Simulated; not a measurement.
# Sb2Cr4O8, a composed functional: a self-consistent calculation at fixed positions

Program: an electronic-structure code (development build), plane waves with its own PAW datasets. The cell is a known structure type with other elements put in, at an estimated volume. It was generated, and needn't be a real material.

## Input

Lengths are in Å, energies in eV and positions fractional. Keys for the starting density, mixing and convergence are left out.

```yaml
crystal:
  lattice:
    - [0.0, 4.37195084, 4.37195084]
    - [4.37195084, 0.0, 4.37195084]
    - [4.37195084, 4.37195084, 0.0]
  atoms:
    - { symbol: Sb, position: [0.375, 0.375, 0.375] }
    - { symbol: Sb, position: [0.625, 0.625, 0.625] }
    - { symbol: Cr, position: [0.0, 0.0, 0.0] }
    - { symbol: Cr, position: [0.5, 0.0, 0.0] }
    - { symbol: Cr, position: [0.0, 0.0, 0.5] }
    - { symbol: Cr, position: [0.0, 0.5, 0.0] }
    - { symbol: O, position: [0.22968, 0.22968, 0.22968] }
    - { symbol: O, position: [0.18904, 0.77032, 0.77032] }
    - { symbol: O, position: [0.22968, 0.22968, 0.81096] }
    - { symbol: O, position: [0.77032, 0.18904, 0.77032] }
    - { symbol: O, position: [0.81096, 0.22968, 0.22968] }
    - { symbol: O, position: [0.77032, 0.77032, 0.77032] }
    - { symbol: O, position: [0.22968, 0.81096, 0.22968] }
    - { symbol: O, position: [0.77032, 0.77032, 0.18904] }
kpoints:
  mp_grid: { grid: [4, 4, 4], shift: [0.0, 0.0, 0.0] }
magnetization:
  spin_polarized: false
scf:
  occupations: { method: fermi_dirac }
  lower_state_search: "off"
hamiltonian:
  pseudopotentials: { kind: paw }
  xc: { exchange: r2scan, correlation: pbe }
basis:
  ecutwfc: 500
```

## Result

- Free energy: -31070.5314 eV per cell, -2219.3237 eV per atom (its zero depends on the PAW datasets)
- Energy extrapolated to zero smearing: -31070.1447 eV per cell
- Valence electrons: 134
- k-points at the start of the run: 8
- Spin: not polarised

Electrons near each atom are the smooth valence density's integral over a sphere (radii in Å: Sb 1.40, Cr 1.40, O 0.95). The spheres may overlap, only waves up to 11 Å⁻¹ are summed, and the values aren't ionic charges.

| Atom | Electrons |
|---|---|
| Sb 1 | 12.96 |
| Sb 2 | 12.96 |
| Cr 3 | 13.88 |
| Cr 4 | 13.88 |
| Cr 5 | 13.88 |
| Cr 6 | 13.88 |
| O 7 | 5.76 |
| O 8 | 5.76 |
| O 9 | 5.76 |
| O 10 | 5.76 |
| O 11 | 5.76 |
| O 12 | 5.76 |
| O 13 | 5.76 |
| O 14 | 5.76 |

Long-wave Fourier components of the smooth valence density, as its integral over the cell times exp(-iG·r), in electrons:

| h k l | d, Å | Re | Im |
|---|---|---|---|
| 0 0 1 | 5.048 | 15.1 | 0.00 |
| 0 1 0 | 5.048 | 15.1 | 0.00 |
| 1 0 0 | 5.048 | 15.1 | 0.00 |
| 1 1 1 | 5.048 | -15.1 | 0.00 |
| 0 1 -1 | 3.091 | 20.3 | 0.00 |
| 1 0 -1 | 3.091 | 20.3 | 0.00 |
| 1 1 2 | 3.091 | -20.3 | 0.00 |
| 1 2 1 | 3.091 | -20.3 | 0.00 |
| 1 -1 0 | 3.091 | 20.3 | 0.00 |
| 2 1 1 | 3.091 | -20.3 | 0.00 |
| 0 1 2 | 2.636 | 25.9 | 0.00 |
| 0 2 1 | 2.636 | 25.9 | 0.00 |
| 1 0 2 | 2.636 | 25.9 | 0.00 |
| 1 1 -1 | 2.636 | -25.9 | 0.00 |

This state isn't known to be the ground state.
